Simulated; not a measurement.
# Cd2C2N4, a composed functional: a self-consistent calculation at fixed positions

Program: an electronic-structure code (development build), plane waves with its own PAW datasets. The cell is disordered. It was generated, and needn't be a real material. It carries a charge of -1 e.

## Input

Lengths are in Å, energies in eV and positions fractional. Keys for the starting density, mixing and convergence are left out.

```yaml
crystal:
  lattice:
    - [4.606542, -0.498693, 0.354726]
    - [-0.324363, 5.426339, 0.226328]
    - [-0.283003, 0.199246, 4.22784]
  atoms:
    - { symbol: Cd, position: [0.855342, 0.450061, 0.231183] }
    - { symbol: Cd, position: [0.894712, 0.046862, 0.802013] }
    - { symbol: C, position: [0.366923, 0.865345, 0.974295] }
    - { symbol: C, position: [0.086506, 0.647669, 0.70171] }
    - { symbol: "N", position: [0.3895, 0.46768, 0.522046] }
    - { symbol: "N", position: [0.41931, 0.25063, 0.928613] }
    - { symbol: "N", position: [0.194951, 0.054025, 0.304207] }
    - { symbol: "N", position: [0.651525, 0.843094, 0.337212] }
kpoints:
  mp_grid: { grid: [4, 4, 4], shift: [0.0, 0.0, 0.0] }
magnetization:
  spin_polarized: false
scf:
  occupations: { method: fermi_dirac }
  lower_state_search: "off"
hamiltonian:
  pseudopotentials: { kind: paw }
  xc: { exchange: r2scan, correlation: pbe }
total_charge: -1
basis:
  ecutwfc: 500
```

## Result

- Free energy: -18547.1967 eV per cell, -2318.3996 eV per atom (its zero depends on the PAW datasets)
- Energy extrapolated to zero smearing: -18547.1353 eV per cell
- Valence electrons: 69
- k-points at the start of the run: 36
- Spin: not polarised

Electrons near each atom are the smooth valence density's integral over a sphere (radii in Å: Cd 1.40, C 1.06, N 1.02). The spheres may overlap, only waves up to 11 Å⁻¹ are summed, and the values aren't ionic charges.

| Atom | Electrons |
|---|---|
| Cd 1 | 18.61 |
| Cd 2 | 18.63 |
| C 3 | 3.22 |
| C 4 | 3.26 |
| N 5 | 4.36 |
| N 6 | 4.44 |
| N 7 | 4.39 |
| N 8 | 4.40 |

Long-wave Fourier components of the smooth valence density, as the integral over the cell of the density times exp(-iG·r), in electrons:

| h k l | d, Å | Re | Im |
|---|---|---|---|
| 0 1 0 | 5.344 | 2.54 | -8.26 |
| 1 0 0 | 4.584 | 15.8 | 14.0 |
| 0 0 1 | 4.223 | 5.14 | -2.46 |
| 1 -1 0 | 3.801 | 0.03 | 1.95 |
| 0 1 1 | 3.477 | 6.56 | 15.9 |
| 1 1 0 | 3.227 | 5.26 | -5.91 |
| 0 1 -1 | 3.171 | 5.33 | -23.7 |
| 1 0 1 | 3.138 | 7.56 | 5.50 |
| 1 0 -1 | 3.075 | -1.51 | 0.63 |
| 1 -1 -1 | 2.899 | 12.4 | -15.6 |
| 1 -1 1 | 2.757 | -17.7 | 11.7 |
| 0 2 0 | 2.672 | 20.4 | 2.52 |
| 1 1 1 | 2.657 | -19.3 | 15.8 |
| 1 -2 0 | 2.493 | 18.9 | 17.1 |

This state isn't known to be the ground state.
